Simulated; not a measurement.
# Ga2Ca2N2, a composed functional: a self-consistent calculation at fixed positions

Program: an electronic-structure code (development build), plane waves with its own PAW datasets. The cell matches entry 2106735 of the Crystallography Open Database, at 1.021 times its volume per atom.

## Input

Lengths are in Å, energies in eV and positions fractional. Keys for the starting density, mixing and convergence are left out.

```yaml
crystal:
  lattice:
    - [3.594472, 0.0, 0.0]
    - [0.0, 3.594472, 0.0]
    - [0.0, 0.0, 7.60981]
  atoms:
    - { symbol: Ga, position: [0.0, 0.5, 0.0839] }
    - { symbol: Ga, position: [0.5, 0.0, 0.9161] }
    - { symbol: Ca, position: [0.0, 0.5, 0.6503] }
    - { symbol: Ca, position: [0.5, 0.0, 0.3497] }
    - { symbol: "N", position: [0.0, 0.5, 0.33] }
    - { symbol: "N", position: [0.5, 0.0, 0.67] }
kpoints:
  mp_grid: { grid: [5, 5, 3], shift: [0.5, 0.5, 0.5] }
magnetization:
  spin_polarized: false
scf:
  occupations: { method: fermi_dirac }
  lower_state_search: "off"
hamiltonian:
  pseudopotentials: { kind: paw }
  xc: { exchange: { pbe: 0.17, b88: 0.83 }, correlation: pbe }
basis:
  ecutwfc: 420
```

## Result

- Free energy: -11997.6679 eV per cell, -1999.6113 eV per atom (its zero depends on the PAW datasets)
- Energy extrapolated to zero smearing: -11997.6601 eV per cell
- Valence electrons: 56
- k-points at the start of the run: 12
- Spin: not polarised

Electrons near each atom are the smooth valence density's integral over a sphere (radii in Å: Ga 1.40, Ca 1.40, N 1.02). The spheres may overlap, only waves up to 11 Å⁻¹ are summed, and the values aren't ionic charges.

| Atom | Electrons |
|---|---|
| Ga 1 | 12.25 |
| Ga 2 | 12.25 |
| Ca 3 | 8.61 |
| Ca 4 | 8.61 |
| N 5 | 4.80 |
| N 6 | 4.80 |

Long-wave Fourier components of the smooth valence density, as its integral over the cell times exp(-iG·r), in electrons:

| h k l | d, Å | Re | Im |
|---|---|---|---|
| 0 0 1 | 7.610 | 5.85 | 0.00 |
| 0 0 2 | 3.805 | 1.50 | 0.00 |
| 0 1 1 | 3.250 | 0.00 | 6.24 |
| 0 1 -1 | 3.250 | 0.00 | -6.24 |
| 1 0 1 | 3.250 | 0.00 | -6.24 |
| 1 0 -1 | 3.250 | 0.00 | 6.24 |
| 0 1 2 | 2.613 | 0.00 | 18.8 |
| 0 1 -2 | 2.613 | 0.00 | -18.8 |
| 1 0 2 | 2.613 | 0.00 | -18.8 |
| 1 0 -2 | 2.613 | 0.00 | 18.8 |
| 1 1 0 | 2.542 | -32.0 | 0.00 |
| 1 -1 0 | 2.542 | -32.0 | 0.00 |
| 0 0 3 | 2.537 | 15.4 | 0.00 |
| 1 1 1 | 2.411 | -5.70 | 0.00 |

This state isn't known to be the ground state.
